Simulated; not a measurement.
# Co2RbO6Na7, PBE: a self-consistent calculation at fixed positions

Program: an electronic-structure code (development build), plane waves with its own PAW datasets. The cell is strained, with displaced atoms. It was generated, and needn't be a real material.

## Input

Lengths are in Å, energies in eV and positions fractional. Keys for the starting density, mixing and convergence are left out.

```yaml
crystal:
  lattice:
    - [-0.003306, 4.342934, 0.052124]
    - [5.391437, -2.175564, -0.038503]
    - [0.217948, -0.127814, -10.684025]
  atoms:
    - { symbol: Co, position: [0.584855, 0.173844, 0.750384] }
    - { symbol: Co, position: [0.392355, 0.808622, 0.237509] }
    - { symbol: Rb, position: [0.040615, 0.997851, 0.003207] }
    - { symbol: O, position: [0.579418, 0.319454, 0.604522] }
    - { symbol: O, position: [0.375109, 0.634995, 0.3999] }
    - { symbol: O, position: [0.312884, 0.630613, 0.104302] }
    - { symbol: O, position: [0.64974, 0.356286, 0.889834] }
    - { symbol: Na, position: [0.293546, 0.552694, 0.880521] }
    - { symbol: Na, position: [0.72372, 0.455791, 0.090244] }
    - { symbol: Na, position: [0.482055, 0.012072, 0.508782] }
    - { symbol: Na, position: [0.863809, 0.710849, 0.732478] }
    - { symbol: Na, position: [0.164163, 0.298327, 0.276421] }
    - { symbol: O, position: [0.446652, 0.862242, 0.730062] }
    - { symbol: O, position: [0.606677, 0.197568, 0.264276] }
    - { symbol: Na, position: [0.228287, 0.455035, 0.595015] }
    - { symbol: Na, position: [0.765979, 0.530187, 0.414052] }
kpoints:
  mp_grid: { grid: [5, 4, 2], shift: [0.5, 0.0, 0.5] }
magnetization:
  spin_polarized: false
scf:
  occupations: { method: fermi_dirac, width: 0.1284 }
  lower_state_search: "off"
hamiltonian:
  pseudopotentials: { kind: paw }
  xc: pbe
basis:
  ecutwfc: 420
```

## Result

- Free energy: -27329.8949 eV per cell, -1708.1184 eV per atom (its zero depends on the PAW datasets)
- Energy extrapolated to zero smearing: -27329.4762 eV per cell
- Valence electrons: 142
- k-points at the start of the run: 20
- Spin: not polarised

Electrons near each atom are the smooth valence density's integral over a sphere (radii in Å: Co 1.39, Rb 1.40, O 0.95, Na 1.40). The spheres may overlap, only waves up to 11 Å⁻¹ are summed, and the values aren't ionic charges.

| Atom | Electrons |
|---|---|
| Co 1 | 18.05 |
| Co 2 | 17.03 |
| Rb 3 | 7.48 |
| O 4 | 5.72 |
| O 5 | 5.61 |
| O 6 | 5.65 |
| O 7 | 5.63 |
| Na 8 | 8.45 |
| Na 9 | 8.50 |
| Na 10 | 8.59 |
| Na 11 | 8.41 |
| Na 12 | 8.54 |
| O 13 | 5.70 |
| O 14 | 5.55 |
| Na 15 | 8.67 |
| Na 16 | 8.63 |

Long-wave Fourier components of the smooth valence density, as its integral over the cell times exp(-iG·r), in electrons:

| h k l | d, Å | Re | Im |
|---|---|---|---|
| 0 0 1 | 10.681 | -3.89 | 2.27 |
| 0 1 0 | 5.388 | -15.8 | -2.37 |
| 0 0 2 | 5.341 | -25.9 | -2.58 |
| 0 1 1 | 4.855 | 12.2 | 6.69 |
| 0 1 -1 | 4.768 | -13.5 | -0.49 |
| 1 -1 0 | 4.029 | -29.6 | -4.30 |
| 1 0 0 | 4.026 | -40.5 | -4.69 |
| 0 1 2 | 3.837 | -12.7 | -4.61 |
| 1 -1 -1 | 3.808 | -9.30 | -0.47 |
| 1 0 -1 | 3.784 | 25.2 | 3.52 |
| 0 1 -2 | 3.751 | -12.3 | 3.13 |
| 1 0 1 | 3.750 | -4.88 | -2.91 |
| 1 -1 1 | 3.732 | 21.9 | -0.76 |
| 0 0 3 | 3.560 | -0.61 | -1.87 |

This state isn't known to be the ground state.
